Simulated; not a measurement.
# Pr4Pt2P4O2, PBE: a self-consistent calculation at fixed positions

Program: an electronic-structure code (development build), plane waves with its own PAW datasets. The cell is a known structure type with other elements put in, then strained and with its atoms displaced. It was generated, and needn't be a real material.

## Input

Lengths are in Å, energies in eV and positions fractional. Keys for the starting density, mixing and convergence are left out.

```yaml
crystal:
  lattice:
    - [-0.012824, 4.245761, 0.003383]
    - [7.633761, -2.145684, -0.003827]
    - [-1.038141, 2.119963, -7.467205]
  atoms:
    - { symbol: Pr, position: [0.1283, 0.952175, 0.688115] }
    - { symbol: Pr, position: [0.872786, 0.054512, 0.318635] }
    - { symbol: Pr, position: [0.163964, 0.611382, 0.2705] }
    - { symbol: Pr, position: [0.831988, 0.397558, 0.731674] }
    - { symbol: Pt, position: [0.40436, 0.702533, 0.885152] }
    - { symbol: Pt, position: [0.583118, 0.289642, 0.1324] }
    - { symbol: P, position: [0.154817, 0.265682, 0.975825] }
    - { symbol: P, position: [0.853855, 0.7366, 0.030135] }
    - { symbol: P, position: [0.569126, 0.644424, 0.544319] }
    - { symbol: P, position: [0.44441, 0.355407, 0.448072] }
    - { symbol: O, position: [0.265901, 0.930113, 0.378152] }
    - { symbol: O, position: [0.725203, 0.074513, 0.629082] }
kpoints:
  mp_grid: { grid: [5, 3, 3], shift: [0.0, 0.0, 0.0] }
magnetization:
  spin_polarized: false
scf:
  occupations: { method: fermi_dirac }
  lower_state_search: "off"
hamiltonian:
  pseudopotentials: { kind: paw }
  xc: pbe
basis:
  ecutwfc: 420
```

## Result

- Free energy: -56956.6840 eV per cell, -4746.3903 eV per atom (its zero depends on the PAW datasets)
- Energy extrapolated to zero smearing: -56955.8652 eV per cell
- Valence electrons: 120
- k-points at the start of the run: 23
- Spin: not polarised

Electrons near each atom are the smooth valence density's integral over a sphere (radii in Å: Pr 1.40, Pt 1.40, P 1.39, O 0.95). The spheres may overlap, only waves up to 11 Å⁻¹ are summed, and the values aren't ionic charges.

| Atom | Electrons |
|---|---|
| Pr 1 | 10.41 |
| Pr 2 | 10.42 |
| Pr 3 | 10.41 |
| Pr 4 | 10.38 |
| Pt 5 | 17.08 |
| Pt 6 | 17.11 |
| P 7 | 4.64 |
| P 8 | 4.71 |
| P 9 | 4.66 |
| P 10 | 4.76 |
| O 11 | 5.65 |
| O 12 | 5.65 |

Long-wave Fourier components of the smooth valence density, as its integral over the cell times exp(-iG·r), in electrons:

| h k l | d, Å | Re | Im |
|---|---|---|---|
| 0 1 0 | 7.556 | -0.95 | -0.32 |
| 0 0 1 | 7.469 | 4.25 | -1.27 |
| 0 1 -1 | 5.716 | -3.51 | 1.17 |
| 0 1 1 | 4.982 | -25.4 | 1.03 |
| 1 -1 1 | 3.985 | -9.99 | 1.10 |
| 1 0 0 | 3.976 | -7.28 | -0.74 |
| 1 -1 0 | 3.913 | -11.7 | -1.11 |
| 1 0 1 | 3.899 | -12.3 | -0.46 |
| 0 2 0 | 3.778 | -7.34 | -1.91 |
| 0 0 2 | 3.735 | -14.4 | 0.59 |
| 0 2 -1 | 3.574 | -22.5 | -3.21 |
| 0 1 -2 | 3.546 | 21.7 | 3.07 |
| 1 -2 1 | 3.241 | 29.7 | -0.57 |
| 1 1 0 | 3.223 | 30.3 | 0.92 |

This state isn't known to be the ground state.
